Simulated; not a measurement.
# S2Ge, r2SCAN: a self-consistent calculation at fixed positions

Program: an electronic-structure code (development build), plane waves with its own PAW datasets. The cell is a known structure type with other elements put in, then strained and with its atoms displaced. It was generated, and needn't be a real material.

## Input

Lengths are in Å, energies in eV and positions fractional. Keys for the starting density, mixing and convergence are left out.

```yaml
crystal:
  lattice:
    - [0.884003, -3.2587, -0.00044]
    - [0.880673, -1.512179, -2.88829]
    - [6.492899, -0.007749, 0.002787]
  atoms:
    - { symbol: S, position: [0.756834, 0.707876, 0.743818] }
    - { symbol: S, position: [0.277263, 0.239336, 0.251353] }
    - { symbol: Ge, position: [0.996417, 0.941925, 0.996526] }
kpoints:
  mp_grid: { grid: [6, 6, 3], shift: [0.5, 0.5, 0.0] }
magnetization:
  spin_polarized: false
scf:
  occupations: { method: fermi_dirac }
  lower_state_search: "off"
hamiltonian:
  pseudopotentials: { kind: paw }
  xc: r2scan
basis:
  ecutwfc: 500
```

## Result

- Free energy: -6114.8121 eV per cell, -2038.2707 eV per atom (its zero depends on the PAW datasets)
- Energy extrapolated to zero smearing: -6114.8024 eV per cell
- Valence electrons: 26
- k-points at the start of the run: 54
- Spin: not polarised

Electrons near each atom are the smooth valence density's integral over a sphere (radii in Å: S 1.32, Ge 1.40). The spheres may overlap, only waves up to 11 Å⁻¹ are summed, and the values aren't ionic charges.

| Atom | Electrons |
|---|---|
| S 1 | 5.25 |
| S 2 | 5.24 |
| Ge 3 | 12.85 |

Long-wave Fourier components of the smooth valence density, as the integral over the cell of the density times exp(-iG·r), in electrons:

| h k l | d, Å | Re | Im |
|---|---|---|---|
| 0 0 1 | 6.189 | 12.2 | 0.26 |
| 0 0 2 | 3.094 | 4.24 | 0.26 |
| 1 1 1 | 2.890 | 9.48 | 3.76 |
| 0 1 0 | 2.888 | 8.26 | 3.24 |
| 1 0 0 | 2.886 | 9.03 | 0.23 |
| 1 0 1 | 2.790 | 4.64 | 0.84 |
| 0 1 1 | 2.788 | 4.04 | 2.66 |
| 1 1 0 | 2.788 | 4.07 | 3.23 |
| 1 1 2 | 2.477 | 11.1 | 3.89 |
| 0 1 -1 | 2.475 | 11.4 | 3.38 |
| 1 0 -1 | 2.470 | 11.9 | -0.41 |
| 1 0 2 | 2.300 | 8.26 | 0.53 |
| 0 1 2 | 2.296 | 7.69 | 3.27 |
| 1 1 -1 | 2.295 | 7.02 | 2.88 |

This state isn't known to be the ground state.
